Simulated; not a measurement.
# Ge2, a composed functional: a self-consistent calculation at fixed positions

Program: an electronic-structure code (development build), plane waves with its own PAW datasets. The system is an isolated atom, molecule or cluster in a periodic box.

## Input

Lengths are in Å, energies in eV and positions fractional. Keys for the starting density, mixing and convergence are left out.

```yaml
crystal:
  lattice:
    - [11.372157, 0.0, 0.0]
    - [0.0, 9.145439, 0.0]
    - [0.0, 0.0, 10.709586]
  atoms:
    - { symbol: Ge, position: [0.639828, 0.61168, 0.639469] }
    - { symbol: Ge, position: [0.572638, 0.635732, 0.463744] }
kpoints:
  mp_grid: { grid: [1, 1, 1], shift: [0.0, 0.0, 0.0] }
magnetization:
  spin_polarized: false
scf:
  occupations: { method: fermi_dirac, width: 0.0511 }
  lower_state_search: "off"
hamiltonian:
  pseudopotentials: { kind: paw }
  xc: { exchange: r2scan, correlation: pbesol }
basis:
  ecutwfc: 500
```

## Result

- Free energy: -8610.4376 eV per cell, -4305.2188 eV per atom (its zero depends on the PAW datasets)
- Energy extrapolated to zero smearing: -8610.3631 eV per cell
- Valence electrons: 28
- k-points at the start of the run: 1
- Spin: not polarised

Electrons near each atom are the smooth valence density's integral over a sphere (radii in Å: Ge 1.40). The spheres may overlap, only waves up to 11 Å⁻¹ are summed, and the values aren't ionic charges.

| Atom | Electrons |
|---|---|
| Ge 1 | 12.88 |
| Ge 2 | 12.88 |

Long-wave Fourier components of the smooth valence density, as its integral over the cell times exp(-iG·r), in electrons:

| h k l | d, Å | Re | Im |
|---|---|---|---|
| 1 0 0 | 11.372 | -20.8 | 16.4 |
| 0 0 1 | 10.710 | -21.9 | 7.35 |
| 0 1 0 | 9.145 | -18.9 | 18.6 |
| 1 0 1 | 7.796 | 10.4 | -15.9 |
| 1 0 -1 | 7.796 | 23.1 | -8.27 |
| 1 1 0 | 7.127 | 3.20 | -25.3 |
| 1 -1 0 | 7.127 | 24.5 | 2.70 |
| 0 1 1 | 6.955 | 10.3 | -20.4 |
| 0 1 -1 | 6.955 | 18.8 | -9.13 |
| 1 1 1 | 5.933 | 3.80 | 18.9 |
| 1 1 -1 | 5.933 | -9.89 | 20.5 |
| 1 -1 1 | 5.933 | -16.4 | 3.58 |
| 1 -1 -1 | 5.933 | -21.7 | -10.1 |
| 2 0 0 | 5.686 | 5.25 | -21.8 |

This state isn't known to be the ground state.
